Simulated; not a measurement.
# ErNa15Cl16, LDA: a self-consistent calculation at fixed positions

Program: an electronic-structure code (development build), plane waves with its own PAW datasets. The cell is a crystal's, with a point defect. It was generated, and needn't be a real material.

## Input

Lengths are in Å, energies in eV and positions fractional. Keys for the starting density, mixing and convergence are left out.

```yaml
crystal:
  lattice:
    - [-5.65984595, 5.65984595, 5.65984595]
    - [5.65984595, -5.65984595, 5.65984595]
    - [5.65984595, 5.65984595, -5.65984595]
  atoms:
    - { symbol: Er, position: [0.0, 0.0, 0.0], spin: 3.0 }
    - { symbol: Na, position: [0.0, 0.25, 0.75] }
    - { symbol: Na, position: [0.0, 0.5, 0.5] }
    - { symbol: Na, position: [0.0, 0.75, 0.25] }
    - { symbol: Na, position: [0.25, 0.0, 0.75] }
    - { symbol: Na, position: [0.25, 0.25, 0.5] }
    - { symbol: Na, position: [0.25, 0.5, 0.25] }
    - { symbol: Na, position: [0.25, 0.75, 0.0] }
    - { symbol: Na, position: [0.5, 0.0, 0.5] }
    - { symbol: Na, position: [0.5, 0.25, 0.25] }
    - { symbol: Na, position: [0.5, 0.5, 0.0] }
    - { symbol: Na, position: [0.5, 0.75, 0.75] }
    - { symbol: Na, position: [0.75, 0.0, 0.25] }
    - { symbol: Na, position: [0.75, 0.25, 0.0] }
    - { symbol: Na, position: [0.75, 0.5, 0.75] }
    - { symbol: Na, position: [0.75, 0.75, 0.5] }
    - { symbol: Cl, position: [0.5, 0.5, 0.5] }
    - { symbol: Cl, position: [0.5, 0.75, 0.25] }
    - { symbol: Cl, position: [0.5, 0.0, 0.0] }
    - { symbol: Cl, position: [0.5, 0.25, 0.75] }
    - { symbol: Cl, position: [0.75, 0.5, 0.25] }
    - { symbol: Cl, position: [0.75, 0.75, 0.0] }
    - { symbol: Cl, position: [0.75, 0.0, 0.75] }
    - { symbol: Cl, position: [0.75, 0.25, 0.5] }
    - { symbol: Cl, position: [0.0, 0.5, 0.0] }
    - { symbol: Cl, position: [0.0, 0.75, 0.75] }
    - { symbol: Cl, position: [0.0, 0.0, 0.5] }
    - { symbol: Cl, position: [0.0, 0.25, 0.25] }
    - { symbol: Cl, position: [0.25, 0.5, 0.75] }
    - { symbol: Cl, position: [0.25, 0.75, 0.5] }
    - { symbol: Cl, position: [0.25, 0.0, 0.25] }
    - { symbol: Cl, position: [0.25, 0.25, 0.0] }
kpoints:
  mp_grid: { grid: [3, 3, 3], shift: [0.5, 0.5, 0.5] }
magnetization:
  spin_polarized: true
scf:
  occupations: { method: fermi_dirac }
hamiltonian:
  pseudopotentials: { kind: paw }
  xc: lda
basis:
  ecutwfc: 420
total_charge: 2
```

## Result

- Free energy: -50633.1503 eV per cell, -1582.2859 eV per atom (its zero depends on the PAW datasets)
- Energy extrapolated to zero smearing: -50632.8841 eV per cell
- Valence electrons: 267
- k-points at the start of the run: 4
- Spin: collinear

Electrons near each atom are the smooth valence density's integral over a sphere (radii in Å: Er 1.40, Na 1.40, Cl 1.28). The spheres may overlap, only waves up to 11 Å⁻¹ are summed, and the values aren't ionic charges. The spin moments are the program's own, from other spheres that don't overlap.

| Atom | Electrons | Spin moment, μB |
|---|---|---|
| Er 1 | 19.69 | 2.62 |
| Na 2 | 8.25 | 0.00 |
| Na 3 | 8.25 | 0.00 |
| Na 4 | 8.25 | 0.00 |
| Na 5 | 8.25 | 0.00 |
| Na 6 | 8.25 | 0.00 |
| Na 7 | 8.25 | 0.00 |
| Na 8 | 8.25 | 0.00 |
| Na 9 | 8.25 | 0.00 |
| Na 10 | 8.25 | 0.00 |
| Na 11 | 8.25 | 0.00 |
| Na 12 | 8.25 | 0.00 |
| Na 13 | 8.25 | 0.00 |
| Na 14 | 8.25 | 0.00 |
| Na 15 | 8.25 | 0.00 |
| Na 16 | 8.25 | 0.00 |
| Cl 17 | 6.17 | 0.00 |
| Cl 18 | 6.17 | 0.00 |
| Cl 19 | 6.17 | 0.00 |
| Cl 20 | 6.17 | 0.00 |
| Cl 21 | 6.17 | 0.00 |
| Cl 22 | 6.18 | 0.01 |
| Cl 23 | 6.18 | 0.01 |
| Cl 24 | 6.17 | 0.00 |
| Cl 25 | 6.17 | 0.00 |
| Cl 26 | 6.18 | 0.01 |
| Cl 27 | 6.17 | 0.00 |
| Cl 28 | 6.18 | 0.01 |
| Cl 29 | 6.17 | 0.00 |
| Cl 30 | 6.17 | 0.00 |
| Cl 31 | 6.18 | 0.01 |
| Cl 32 | 6.18 | 0.01 |

Long-wave Fourier components of the smooth valence density, as its integral over the cell times exp(-iG·r), in electrons:

| h k l | d, Å | Re | Im |
|---|---|---|---|
| 0 0 1 | 8.004 | 11.6 | 0.00 |
| 0 1 0 | 8.004 | 11.6 | 0.00 |
| 0 1 -1 | 8.004 | 11.6 | 0.00 |
| 1 0 0 | 8.004 | 11.6 | 0.00 |
| 1 0 -1 | 8.004 | 11.6 | 0.00 |
| 1 -1 0 | 8.004 | 11.6 | 0.00 |
| 1 1 -1 | 5.660 | 10.6 | 0.00 |
| 1 -1 1 | 5.660 | 10.6 | 0.00 |
| 1 -1 -1 | 5.660 | 10.6 | 0.00 |
| 0 2 -1 | 4.621 | 10.2 | 0.00 |
| 1 1 0 | 4.621 | 10.2 | 0.00 |
| 1 1 -2 | 4.621 | 10.2 | 0.00 |
| 2 0 -1 | 4.621 | 10.2 | 0.00 |
| 0 1 1 | 4.621 | 10.2 | 0.00 |

This state isn't known to be the ground state. An open f shell has many self-consistent states, and a run often ends in a higher one.
